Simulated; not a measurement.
# S4Cu2Sc2, r2SCAN: a self-consistent calculation at fixed positions

Program: an electronic-structure code (development build), plane waves with its own PAW datasets. The cell is strained, with displaced atoms. It was generated, and needn't be a real material.

## Input

Lengths are in Å, energies in eV and positions fractional. Keys for the starting density, mixing and convergence are left out.

```yaml
crystal:
  lattice:
    - [5.734271, 3.314964, 0.005408]
    - [-1.792735, 3.10939, 0.008932]
    - [-0.002878, 0.015185, 6.307301]
  atoms:
    - { symbol: S, position: [0.175568, 0.518163, 0.778718] }
    - { symbol: S, position: [0.659109, 0.956077, 0.810219] }
    - { symbol: S, position: [0.332701, 0.064874, 0.252289] }
    - { symbol: S, position: [0.816297, 0.489426, 0.233972] }
    - { symbol: Cu, position: [0.180054, 0.49082, 0.398408] }
    - { symbol: Cu, position: [0.671642, 0.003675, 0.405982] }
    - { symbol: Sc, position: [0.01108, 0.989127, 0.9848] }
    - { symbol: Sc, position: [0.507887, 0.419465, 0.002105] }
kpoints:
  mp_grid: { grid: [3, 5, 3], shift: [0.5, 0.0, 0.0] }
magnetization:
  spin_polarized: true
scf:
  occupations: { method: fermi_dirac }
hamiltonian:
  pseudopotentials: { kind: paw }
  xc: r2scan
basis:
  ecutwfc: 500
```

## Result

- Free energy: -21177.5303 eV per cell, -2647.1913 eV per atom (its zero depends on the PAW datasets)
- Energy extrapolated to zero smearing: -21177.5299 eV per cell
- Valence electrons: 84
- k-points at the start of the run: 23
- Spin: collinear, with every site's spin moment under 0.01 μB

Electrons near each atom are the smooth valence density's integral over a sphere (radii in Å: S 1.32, Cu 1.40, Sc 1.40). The spheres may overlap, only waves up to 11 Å⁻¹ are summed, and the values aren't ionic charges.

| Atom | Electrons |
|---|---|
| S 1 | 5.49 |
| S 2 | 5.54 |
| S 3 | 5.73 |
| S 4 | 5.55 |
| Cu 5 | 18.71 |
| Cu 6 | 18.52 |
| Sc 7 | 9.53 |
| Sc 8 | 9.87 |

Long-wave Fourier components of the smooth valence density, as the integral over the cell of the density times exp(-iG·r), in electrons:

| h k l | d, Å | Re | Im |
|---|---|---|---|
| 1 0 0 | 6.623 | -1.83 | -0.62 |
| 0 0 1 | 6.307 | -7.11 | -20.0 |
| 1 0 1 | 4.571 | 0.30 | 2.07 |
| 1 0 -1 | 4.564 | 0.60 | -0.36 |
| 0 1 0 | 3.589 | 0.48 | -4.62 |
| 2 0 0 | 3.312 | -11.5 | -26.3 |
| 1 1 0 | 3.157 | -7.99 | 29.4 |
| 1 -1 0 | 3.154 | -4.99 | 22.1 |
| 0 0 2 | 3.154 | 12.4 | 31.7 |
| 0 1 1 | 3.126 | -2.72 | -0.17 |
| 0 1 -1 | 3.113 | 3.68 | -2.62 |
| 2 0 1 | 2.934 | 20.4 | 27.3 |
| 2 0 -1 | 2.930 | 30.3 | 5.25 |
| 1 0 2 | 2.849 | -0.11 | 1.56 |

This state isn't known to be the ground state.
